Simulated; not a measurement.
# CH4, a composed functional: a self-consistent calculation at fixed positions

Program: an electronic-structure code (development build), plane waves with its own PAW datasets. The system is an isolated atom, molecule or cluster in a periodic box.

## Input

Lengths are in Å, energies in eV and positions fractional. Keys for the starting density, mixing and convergence are left out.

```yaml
crystal:
  lattice:
    - [10.506724, 0.0, 0.0]
    - [0.0, 10.505273, 0.0]
    - [0.0, 0.0, 10.483116]
  atoms:
    - { symbol: C, position: [0.489146081, 0.480067915, 0.525349207] }
    - { symbol: H, position: [0.480789346, 0.485785705, 0.423843825] }
    - { symbol: H, position: [0.483213576, 0.577050105, 0.56402015] }
    - { symbol: H, position: [0.422891486, 0.422949895, 0.576156175] }
    - { symbol: H, position: [0.577108514, 0.442844105, 0.545839121] }
kpoints:
  mp_grid: { grid: [1, 1, 1], shift: [0.0, 0.0, 0.0] }
magnetization:
  spin_polarized: false
scf:
  occupations: { method: fixed }
  lower_state_search: "off"
hamiltonian:
  pseudopotentials: { kind: paw }
  xc: { exchange: rpbe, correlation: none }
basis:
  ecutwfc: 420
```

## Result

- Free energy: -309.3175 eV per cell, -61.8635 eV per atom (its zero depends on the PAW datasets)
- Valence electrons: 8
- k-points at the start of the run: 1
- Spin: not polarised

Electrons near each atom are the smooth valence density's integral over a sphere (radii in Å: C 1.06, H 0.66). The spheres may overlap, only waves up to 11 Å⁻¹ are summed, and the values aren't ionic charges.

| Atom | Electrons |
|---|---|
| C 1 | 4.68 |
| H 2 | 0.90 |
| H 3 | 0.87 |
| H 4 | 0.91 |
| H 5 | 0.96 |

Long-wave Fourier components of the smooth valence density, as its integral over the cell times exp(-iG·r), in electrons:

| h k l | d, Å | Re | Im |
|---|---|---|---|
| 1 0 0 | 10.507 | -7.44 | -0.48 |
| 0 1 0 | 10.505 | -7.37 | -0.90 |
| 0 0 1 | 10.483 | -7.31 | 1.25 |
| 1 1 0 | 7.429 | 6.82 | 1.21 |
| 1 -1 0 | 7.429 | 6.92 | -0.35 |
| 1 0 1 | 7.421 | 6.90 | -0.72 |
| 1 0 -1 | 7.421 | 6.71 | 1.54 |
| 0 1 1 | 7.420 | 6.89 | -0.28 |
| 0 1 -1 | 7.420 | 6.60 | 1.93 |
| 1 1 1 | 6.061 | -6.45 | -0.12 |
| 1 1 -1 | 6.061 | -6.07 | -2.05 |
| 1 -1 1 | 6.061 | -6.29 | 1.37 |
| 1 -1 -1 | 6.061 | -6.37 | -0.67 |
| 2 0 0 | 5.253 | 6.00 | 0.84 |

This state isn't known to be the ground state.
